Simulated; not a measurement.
# Ti2Lu2B2, r2SCAN: a self-consistent calculation at fixed positions

Program: an electronic-structure code (development build), plane waves with its own PAW datasets. The cell is a known structure type with other elements put in, at an estimated volume. It was generated, and needn't be a real material.

## Input

Lengths are in Å, energies in eV and positions fractional. Keys for the starting density, mixing and convergence are left out.

```yaml
crystal:
  lattice:
    - [3.66497449, 0.0, 0.0]
    - [0.0, 3.66497449, 0.0]
    - [0.0, 0.0, 6.92051524]
  atoms:
    - { symbol: Ti, position: [0.75, 0.25, 0.0] }
    - { symbol: Ti, position: [0.25, 0.75, 0.0] }
    - { symbol: Lu, position: [0.25, 0.25, 0.651] }
    - { symbol: Lu, position: [0.75, 0.75, 0.349] }
    - { symbol: B, position: [0.25, 0.25, 0.244] }
    - { symbol: B, position: [0.75, 0.75, 0.756] }
kpoints:
  mp_grid: { grid: [5, 5, 3], shift: [0.0, 0.0, 0.5] }
magnetization:
  spin_polarized: false
scf:
  occupations: { method: fermi_dirac }
  lower_state_search: "off"
hamiltonian:
  pseudopotentials: { kind: paw }
  xc: r2scan
basis:
  ecutwfc: 500
```

## Result

- Free energy: -34810.7818 eV per cell, -5801.7970 eV per atom (its zero depends on the PAW datasets)
- Energy extrapolated to zero smearing: -34810.7075 eV per cell
- Valence electrons: 80
- k-points at the start of the run: 12
- Spin: not polarised

Electrons near each atom are the smooth valence density's integral over a sphere (radii in Å: Ti 1.40, Lu 1.40, B 1.15). The spheres may overlap, only waves up to 11 Å⁻¹ are summed, and the values aren't ionic charges.

| Atom | Electrons |
|---|---|
| Ti 1 | 11.20 |
| Ti 2 | 11.20 |
| Lu 3 | 23.01 |
| Lu 4 | 23.01 |
| B 5 | 2.70 |
| B 6 | 2.70 |

Long-wave Fourier components of the smooth valence density, as its integral over the cell times exp(-iG·r), in electrons:

| h k l | d, Å | Re | Im |
|---|---|---|---|
| 0 0 1 | 6.920 | -4.94 | 0.00 |
| 0 0 2 | 3.460 | 0.63 | 0.00 |
| 0 1 1 | 3.239 | 26.0 | 0.00 |
| 0 1 -1 | 3.239 | -26.0 | 0.00 |
| 1 0 1 | 3.239 | 26.0 | 0.00 |
| 1 0 -1 | 3.239 | -26.0 | 0.00 |
| 1 1 0 | 2.591 | -20.8 | 0.00 |
| 1 -1 0 | 2.591 | 20.8 | 0.00 |
| 0 1 2 | 2.516 | -29.0 | 0.00 |
| 0 1 -2 | 2.516 | 29.0 | 0.00 |
| 1 0 2 | 2.516 | -29.0 | 0.00 |
| 1 0 -2 | 2.516 | 29.0 | 0.00 |
| 1 1 1 | 2.427 | 29.3 | 0.00 |
| 1 1 -1 | 2.427 | 29.3 | 0.00 |

This state isn't known to be the ground state.
